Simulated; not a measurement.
# Cr2Tb2S4O2, a composed functional: a self-consistent calculation at fixed positions

Program: an electronic-structure code (development build), plane waves with its own PAW datasets. The cell is a known structure type with other elements put in, at an estimated volume. It was generated, and needn't be a real material.

## Input

Lengths are in Å, energies in eV and positions fractional. Keys for the starting density, mixing and convergence are left out.

```yaml
crystal:
  lattice:
    - [0.0, 0.0, 3.6904613]
    - [0.00967702, -7.92406764, 0.0]
    - [5.73949954, 0.0, 1.84523065]
  atoms:
    - { symbol: Cr, position: [0.5, 0.5, 0.0] }
    - { symbol: Cr, position: [0.0, 0.0, 0.0] }
    - { symbol: Tb, position: [0.26555, 0.79203, 0.4689] }
    - { symbol: Tb, position: [0.73445, 0.20797, 0.5311] }
    - { symbol: S, position: [0.5426, 0.8019, 0.9148] }
    - { symbol: S, position: [0.4574, 0.1981, 0.0852] }
    - { symbol: O, position: [0.8348, 0.9404, 0.3304] }
    - { symbol: O, position: [0.1652, 0.0596, 0.6696] }
    - { symbol: S, position: [0.865, 0.5299, 0.27] }
    - { symbol: S, position: [0.135, 0.4701, 0.73] }
kpoints:
  mp_grid: { grid: [5, 3, 3], shift: [0.5, 0.0, 0.5] }
magnetization:
  spin_polarized: false
scf:
  occupations: { method: fermi_dirac, width: 0.0405 }
  lower_state_search: standard
hamiltonian:
  pseudopotentials: { kind: paw }
  xc: { exchange: r2scan, correlation: pbesol }
basis:
  ecutwfc: 500
```

## Result

- Free energy: -31485.6683 eV per cell, -3148.5668 eV per atom (its zero depends on the PAW datasets)
- Energy extrapolated to zero smearing: -31485.6274 eV per cell
- Valence electrons: 102
- k-points at the start of the run: 23
- Spin: not polarised

Electrons near each atom are the smooth valence density's integral over a sphere (radii in Å: Cr 1.40, Tb 1.40, S 1.32, O 0.95). The spheres may overlap, only waves up to 11 Å⁻¹ are summed, and the values aren't ionic charges.

| Atom | Electrons |
|---|---|
| Cr 1 | 13.33 |
| Cr 2 | 13.56 |
| Tb 3 | 16.68 |
| Tb 4 | 16.68 |
| S 5 | 5.44 |
| S 6 | 5.44 |
| O 7 | 5.75 |
| O 8 | 5.75 |
| S 9 | 5.44 |
| S 10 | 5.44 |

Long-wave Fourier components of the smooth valence density, as its integral over the cell times exp(-iG·r), in electrons:

| h k l | d, Å | Re | Im |
|---|---|---|---|
| 0 1 0 | 7.924 | 12.7 | 0.00 |
| 0 0 1 | 5.739 | -5.19 | 0.00 |
| 0 1 1 | 4.651 | -2.59 | 0.00 |
| 0 1 -1 | 4.646 | -15.5 | 0.00 |
| 0 2 0 | 3.962 | 6.44 | 0.00 |
| 1 0 0 | 3.513 | 0.52 | 0.00 |
| 1 0 1 | 3.513 | 0.52 | 0.00 |
| 0 2 1 | 3.263 | 35.9 | 0.00 |
| 0 2 -1 | 3.259 | 28.1 | 0.00 |
| 1 -1 0 | 3.212 | -0.47 | 0.00 |
| 1 1 1 | 3.212 | -0.47 | 0.00 |
| 1 1 0 | 3.211 | 35.5 | 0.00 |
| 1 -1 1 | 3.211 | 35.5 | 0.00 |
| 0 0 2 | 2.870 | 31.8 | 0.00 |

This state isn't known to be the ground state.
